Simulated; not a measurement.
# NaCo4Si3, a composed functional: a self-consistent calculation at fixed positions

Program: an electronic-structure code (development build), plane waves with its own PAW datasets. The cell is a known structure type with other elements put in, at an estimated volume. It was generated, and needn't be a real material.

## Input

Lengths are in Å, energies in eV and positions fractional. Keys for the starting density, mixing and convergence are left out.

```yaml
crystal:
  lattice:
    - [1.919155, 3.324067, 0.0]
    - [-1.919155, 3.324067, 0.0]
    - [0.0, -2.216045, 10.083529]
  atoms:
    - { symbol: Na, position: [0.5, 0.5, 0.5] }
    - { symbol: Co, position: [0.09206, 0.09206, 0.27618] }
    - { symbol: Co, position: [0.90794, 0.90794, 0.72382] }
    - { symbol: Co, position: [0.3006, 0.3006, 0.9018] }
    - { symbol: Co, position: [0.6994, 0.6994, 0.0982] }
    - { symbol: Si, position: [0.22599, 0.22599, 0.67797] }
    - { symbol: Si, position: [0.77401, 0.77401, 0.32203] }
    - { symbol: Si, position: [0.0, 0.0, 0.0] }
kpoints:
  mp_grid: { grid: [5, 5, 2], shift: [0.5, 0.5, 0.0] }
magnetization:
  spin_polarized: false
scf:
  occupations: { method: fermi_dirac, width: 0.0209 }
  lower_state_search: "off"
hamiltonian:
  pseudopotentials: { kind: paw }
  xc: { exchange: r2scan, correlation: pbe }
basis:
  ecutwfc: 500
```

## Result

- Free energy: -23926.4322 eV per cell, -2990.8040 eV per atom (its zero depends on the PAW datasets)
- Energy extrapolated to zero smearing: -23926.4244 eV per cell
- Valence electrons: 89
- k-points at the start of the run: 18
- Spin: not polarised

Electrons near each atom are the smooth valence density's integral over a sphere (radii in Å: Na 1.40, Co 1.39, Si 1.40). The spheres may overlap, only waves up to 11 Å⁻¹ are summed, and the values aren't ionic charges.

| Atom | Electrons |
|---|---|
| Na 1 | 8.51 |
| Co 2 | 16.74 |
| Co 3 | 16.74 |
| Co 4 | 16.64 |
| Co 5 | 16.64 |
| Si 6 | 3.66 |
| Si 7 | 3.66 |
| Si 8 | 3.47 |

Long-wave Fourier components of the smooth valence density, as its integral over the cell times exp(-iG·r), in electrons:

| h k l | d, Å | Re | Im |
|---|---|---|---|
| 0 0 1 | 10.084 | 13.3 | 0.00 |
| 0 0 2 | 5.042 | -11.4 | 0.00 |
| 0 0 3 | 3.361 | 2.57 | 0.00 |
| 0 1 0 | 3.304 | 8.67 | 0.00 |
| 1 0 0 | 3.304 | 8.67 | 0.00 |
| 1 1 -1 | 3.304 | 8.67 | 0.00 |
| 0 1 -1 | 3.247 | -4.89 | 0.00 |
| 1 0 -1 | 3.247 | -4.89 | 0.00 |
| 1 1 0 | 3.247 | -4.89 | 0.00 |
| 0 1 1 | 3.043 | -0.16 | 0.00 |
| 1 0 1 | 3.043 | -0.16 | 0.00 |
| 1 1 -2 | 3.043 | -0.16 | 0.00 |
| 0 1 -2 | 2.913 | -53.2 | 0.00 |
| 1 0 -2 | 2.913 | -53.2 | 0.00 |

This state isn't known to be the ground state.
